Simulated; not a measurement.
# Ba2BiYO6, PBE: a self-consistent calculation at fixed positions

Program: an electronic-structure code (development build), plane waves with its own PAW datasets. The cell matches entry 2002487 of the Crystallography Open Database, at 0.981 times its volume per atom.

## Input

Lengths are in Å, energies in eV and positions fractional. Keys for the starting density, mixing and convergence are left out.

```yaml
crystal:
  lattice:
    - [0.0, 4.256415, 4.256415]
    - [4.256415, 0.0, 4.256415]
    - [4.256415, 4.256415, 0.0]
  atoms:
    - { symbol: Ba, position: [0.25, 0.25, 0.25] }
    - { symbol: Ba, position: [0.75, 0.75, 0.75] }
    - { symbol: Bi, position: [0.0, 0.0, 0.0] }
    - { symbol: "Y", position: [0.5, 0.5, 0.5] }
    - { symbol: O, position: [0.754, 0.246, 0.246] }
    - { symbol: O, position: [0.246, 0.754, 0.246] }
    - { symbol: O, position: [0.246, 0.754, 0.754] }
    - { symbol: O, position: [0.754, 0.246, 0.754] }
    - { symbol: O, position: [0.246, 0.246, 0.754] }
    - { symbol: O, position: [0.754, 0.754, 0.246] }
kpoints:
  mp_grid: { grid: [4, 4, 4], shift: [0.0, 0.0, 0.0] }
magnetization:
  spin_polarized: false
scf:
  occupations: { method: fermi_dirac }
  lower_state_search: "off"
hamiltonian:
  pseudopotentials: { kind: paw }
  xc: pbe
basis:
  ecutwfc: 420
```

## Result

- Free energy: -31557.9716 eV per cell, -3155.7972 eV per atom (its zero depends on the PAW datasets)
- Energy extrapolated to zero smearing: -31557.9716 eV per cell
- Valence electrons: 82
- k-points at the start of the run: 8
- Spin: not polarised

Electrons near each atom are the smooth valence density's integral over a sphere (radii in Å: Ba 1.40, Bi 1.40, Y 1.40, O 0.95). The spheres may overlap, only waves up to 11 Å⁻¹ are summed, and the values aren't ionic charges.

| Atom | Electrons |
|---|---|
| Ba 1 | 7.35 |
| Ba 2 | 7.35 |
| Bi 3 | 13.24 |
| Y 4 | 9.38 |
| O 5 | 5.69 |
| O 6 | 5.69 |
| O 7 | 5.69 |
| O 8 | 5.69 |
| O 9 | 5.69 |
| O 10 | 5.69 |

Long-wave Fourier components of the smooth valence density, as its integral over the cell times exp(-iG·r), in electrons:

| h k l | d, Å | Re | Im |
|---|---|---|---|
| 0 0 1 | 4.915 | 4.10 | 0.00 |
| 0 1 0 | 4.915 | 4.10 | 0.00 |
| 1 0 0 | 4.915 | 4.10 | 0.00 |
| 1 1 1 | 4.915 | 4.10 | 0.00 |
| 0 1 1 | 4.256 | 17.1 | 0.00 |
| 1 0 1 | 4.256 | 17.1 | 0.00 |
| 1 1 0 | 4.256 | 17.1 | 0.00 |
| 0 1 -1 | 3.010 | 10.9 | 0.00 |
| 1 0 -1 | 3.010 | 10.9 | 0.00 |
| 1 1 2 | 3.010 | 10.9 | 0.00 |
| 1 2 1 | 3.010 | 10.9 | 0.00 |
| 1 -1 0 | 3.010 | 10.9 | 0.00 |
| 2 1 1 | 3.010 | 10.9 | 0.00 |
| 0 1 2 | 2.567 | 1.96 | 0.00 |

This state isn't known to be the ground state.
